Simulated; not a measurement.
# Ti2As2Te2, PBE: a self-consistent calculation at fixed positions

Program: an electronic-structure code (development build), plane waves with its own PAW datasets. The cell is strained, with displaced atoms. It was generated, and needn't be a real material.

## Input

Lengths are in Å, energies in eV and positions fractional. Keys for the starting density, mixing and convergence are left out.

```yaml
crystal:
  lattice:
    - [0.024374, 5.218559, -0.002883]
    - [3.559319, 0.016591, 0.020182]
    - [1.755712, 2.621088, -6.395294]
  atoms:
    - { symbol: Ti, position: [0.122475, 0.63267, 0.757095] }
    - { symbol: Ti, position: [0.883765, 0.370321, 0.24017] }
    - { symbol: As, position: [0.274253, 0.992668, 0.003626] }
    - { symbol: As, position: [0.750714, 0.988149, 0.991623] }
    - { symbol: Te, position: [0.291478, 0.296663, 0.414151] }
    - { symbol: Te, position: [0.709533, 0.727897, 0.58014] }
kpoints:
  mp_grid: { grid: [4, 5, 3], shift: [0.0, 0.0, 0.0] }
magnetization:
  spin_polarized: false
scf:
  occupations: { method: fermi_dirac }
  lower_state_search: "off"
hamiltonian:
  pseudopotentials: { kind: paw }
  xc: pbe
basis:
  ecutwfc: 420
```

## Result

- Free energy: -28675.4762 eV per cell, -4779.2460 eV per atom (its zero depends on the PAW datasets)
- Energy extrapolated to zero smearing: -28675.4596 eV per cell
- Valence electrons: 86
- k-points at the start of the run: 31
- Spin: not polarised

Electrons near each atom are the smooth valence density's integral over a sphere (radii in Å: Ti 1.40, As 1.40, Te 1.40). The spheres may overlap, only waves up to 11 Å⁻¹ are summed, and the values aren't ionic charges.

| Atom | Electrons |
|---|---|
| Ti 1 | 10.94 |
| Ti 2 | 10.93 |
| As 3 | 14.16 |
| As 4 | 14.20 |
| Te 5 | 14.21 |
| Te 6 | 14.21 |

Long-wave Fourier components of the smooth valence density, as its integral over the cell times exp(-iG·r), in electrons:

| h k l | d, Å | Re | Im |
|---|---|---|---|
| 0 0 1 | 6.404 | 3.97 | -0.02 |
| 1 0 1 | 4.835 | 4.48 | -0.07 |
| 1 0 0 | 4.831 | 5.83 | -0.11 |
| 0 1 0 | 3.439 | 6.34 | 1.77 |
| 0 1 1 | 3.419 | 3.02 | 2.02 |
| 1 0 2 | 3.306 | 0.95 | 0.65 |
| 1 0 -1 | 3.302 | 3.48 | 0.05 |
| 0 0 2 | 3.202 | 15.6 | 0.72 |
| 1 1 1 | 2.953 | 1.63 | -0.84 |
| 1 -1 0 | 2.928 | 2.94 | 1.65 |
| 0 1 -1 | 2.749 | 39.8 | -0.41 |
| 0 1 2 | 2.719 | 39.1 | 1.23 |
| 1 1 0 | 2.691 | -16.6 | 1.25 |
| 1 1 2 | 2.673 | -18.6 | 0.63 |

This state isn't known to be the ground state.
